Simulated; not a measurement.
# Co4Ga4Er4, a composed functional: a self-consistent calculation at fixed positions

Program: an electronic-structure code (development build), plane waves with its own PAW datasets. The cell is strained, with displaced atoms. It was generated, and needn't be a real material.

## Input

Lengths are in Å, energies in eV and positions fractional. Keys for the starting density, mixing and convergence are left out.

```yaml
crystal:
  lattice:
    - [6.954233, -0.027628, -0.075421]
    - [-0.017235, 4.439198, -0.042154]
    - [-0.075496, -0.06764, 6.995103]
  atoms:
    - { symbol: Co, position: [0.805042, 0.250693, 0.577728] }
    - { symbol: Co, position: [0.692961, 0.778042, 0.080537] }
    - { symbol: Co, position: [0.288495, 0.25289, 0.880526] }
    - { symbol: Co, position: [0.2197, 0.782912, 0.350617] }
    - { symbol: Ga, position: [0.179354, 0.283842, 0.55954] }
    - { symbol: Ga, position: [0.356161, 0.789146, 0.092715] }
    - { symbol: Ga, position: [0.673433, 0.234049, 0.94893] }
    - { symbol: Ga, position: [0.836729, 0.688089, 0.421372] }
    - { symbol: Er, position: [0.056914, 0.295101, 0.169187] }
    - { symbol: Er, position: [0.490319, 0.769958, 0.68186] }
    - { symbol: Er, position: [0.509396, 0.232912, 0.329251] }
    - { symbol: Er, position: [0.017381, 0.729078, 0.790585] }
kpoints:
  mp_grid: { grid: [3, 4, 3], shift: [0.0, 0.0, 0.5] }
magnetization:
  spin_polarized: false
scf:
  occupations: { method: fermi_dirac }
  lower_state_search: "off"
hamiltonian:
  pseudopotentials: { kind: paw }
  xc:
    exchange: { pbe: { weight: 1.0, kappa: 1.056, mu: 0.1457 } }
    correlation: pbesol
basis:
  ecutwfc: 420
```

## Result

- Free energy: -83457.5415 eV per cell, -6954.7951 eV per atom (its zero depends on the PAW datasets)
- Energy extrapolated to zero smearing: -83456.3882 eV per cell
- Valence electrons: 208
- k-points at the start of the run: 19
- Spin: not polarised

Electrons near each atom are the smooth valence density's integral over a sphere (radii in Å: Co 1.39, Ga 1.40, Er 1.40). The spheres may overlap, only waves up to 11 Å⁻¹ are summed, and the values aren't ionic charges.

| Atom | Electrons |
|---|---|
| Co 1 | 16.65 |
| Co 2 | 16.74 |
| Co 3 | 16.69 |
| Co 4 | 16.95 |
| Ga 5 | 12.33 |
| Ga 6 | 12.63 |
| Ga 7 | 12.21 |
| Ga 8 | 12.24 |
| Er 9 | 20.14 |
| Er 10 | 20.07 |
| Er 11 | 20.16 |
| Er 12 | 20.06 |

Long-wave Fourier components of the smooth valence density, as its integral over the cell times exp(-iG·r), in electrons:

| h k l | d, Å | Re | Im |
|---|---|---|---|
| 0 0 1 | 6.993 | -1.32 | -3.90 |
| 1 0 0 | 6.953 | -3.92 | -9.83 |
| 1 0 -1 | 4.985 | -1.06 | -6.27 |
| 1 0 1 | 4.878 | -7.58 | 0.67 |
| 0 1 0 | 4.439 | -0.56 | -0.89 |
| 0 1 -1 | 3.780 | 12.9 | 4.68 |
| 1 -1 0 | 3.755 | -13.5 | 2.11 |
| 1 1 0 | 3.727 | -17.5 | -3.94 |
| 0 1 1 | 3.715 | -4.19 | 1.69 |
| 0 0 2 | 3.497 | -5.52 | -2.32 |
| 2 0 0 | 3.476 | -5.04 | -10.3 |
| 1 1 -1 | 3.328 | -9.88 | 0.30 |
| 1 -1 1 | 3.315 | 9.25 | 13.4 |
| 1 -1 -1 | 3.302 | 14.6 | 4.32 |

This state isn't known to be the ground state.
